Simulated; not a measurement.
# Bi4La2Au2, PBE0: a self-consistent calculation at fixed positions

Program: an electronic-structure code (development build), plane waves with its own PAW datasets. The cell matches entry 1561799 of the Crystallography Open Database, at 1.025 times its volume per atom.

## Input

Lengths are in Å, energies in eV and positions fractional. Keys for the starting density, mixing and convergence are left out.

```yaml
crystal:
  lattice:
    - [4.661642, 0.0, 0.0]
    - [0.0, 4.661642, 0.0]
    - [0.0, 0.0, 10.019052]
  atoms:
    - { symbol: Bi, position: [0.25, 0.25, 0.818] }
    - { symbol: Bi, position: [0.75, 0.75, 0.182] }
    - { symbol: La, position: [0.75, 0.75, 0.7622] }
    - { symbol: La, position: [0.25, 0.25, 0.2378] }
    - { symbol: Bi, position: [0.75, 0.25, 0.5] }
    - { symbol: Bi, position: [0.25, 0.75, 0.5] }
    - { symbol: Au, position: [0.75, 0.25, 0.0] }
    - { symbol: Au, position: [0.25, 0.75, 0.0] }
kpoints:
  mp_grid: { grid: [3, 3, 1], shift: [0, 0, 0] }
magnetization:
  spin_polarized: false
scf:
  occupations: { method: fermi_dirac }
hamiltonian:
  pseudopotentials: { kind: paw }
  xc: pbe0
basis:
  ecutwfc: 420
```

## Result

The hybrid ran on the mesh above. Its free energy and density were then corrected to a 4×4×2 mesh, by adding the change that a PBE run showed between the two meshes.

- Free energy: -88400.3987 eV per cell, -11050.0498 eV per atom (its zero depends on the PAW datasets)
- Valence electrons: 120
- k-points at the start of the run: 3
- Spin: not polarised

Electrons near each atom are the smooth valence density's integral over a sphere (radii in Å: Bi 1.40, La 1.40, Au 1.40). The spheres may overlap, only waves up to 11 Å⁻¹ are summed, and the values aren't ionic charges.

| Atom | Electrons |
|---|---|
| Bi 1 | 12.93 |
| Bi 2 | 12.93 |
| La 3 | 8.14 |
| La 4 | 8.14 |
| Bi 5 | 12.85 |
| Bi 6 | 12.85 |
| Au 7 | 17.87 |
| Au 8 | 17.87 |

Long-wave Fourier components of the smooth valence density, as its integral over the cell times exp(-iG·r), in electrons:

| h k l | d, Å | Re | Im |
|---|---|---|---|
| 0 0 1 | 10.019 | 21.3 | 0.00 |
| 0 0 2 | 5.010 | 25.3 | 0.00 |
| 0 1 1 | 4.226 | 6.85 | 0.00 |
| 0 1 -1 | 4.226 | -6.85 | 0.00 |
| 1 0 1 | 4.226 | 6.85 | 0.00 |
| 1 0 -1 | 4.226 | -6.85 | 0.00 |
| 0 1 2 | 3.413 | 12.0 | 0.00 |
| 0 1 -2 | 3.413 | -12.0 | 0.00 |
| 1 0 2 | 3.413 | 12.0 | 0.00 |
| 1 0 -2 | 3.413 | -12.0 | 0.00 |
| 0 0 3 | 3.340 | -10.9 | 0.00 |
| 1 1 0 | 3.296 | 16.4 | 0.00 |
| 1 -1 0 | 3.296 | -16.4 | 0.00 |
| 1 1 1 | 3.131 | 0.36 | 0.00 |

This state isn't known to be the ground state.
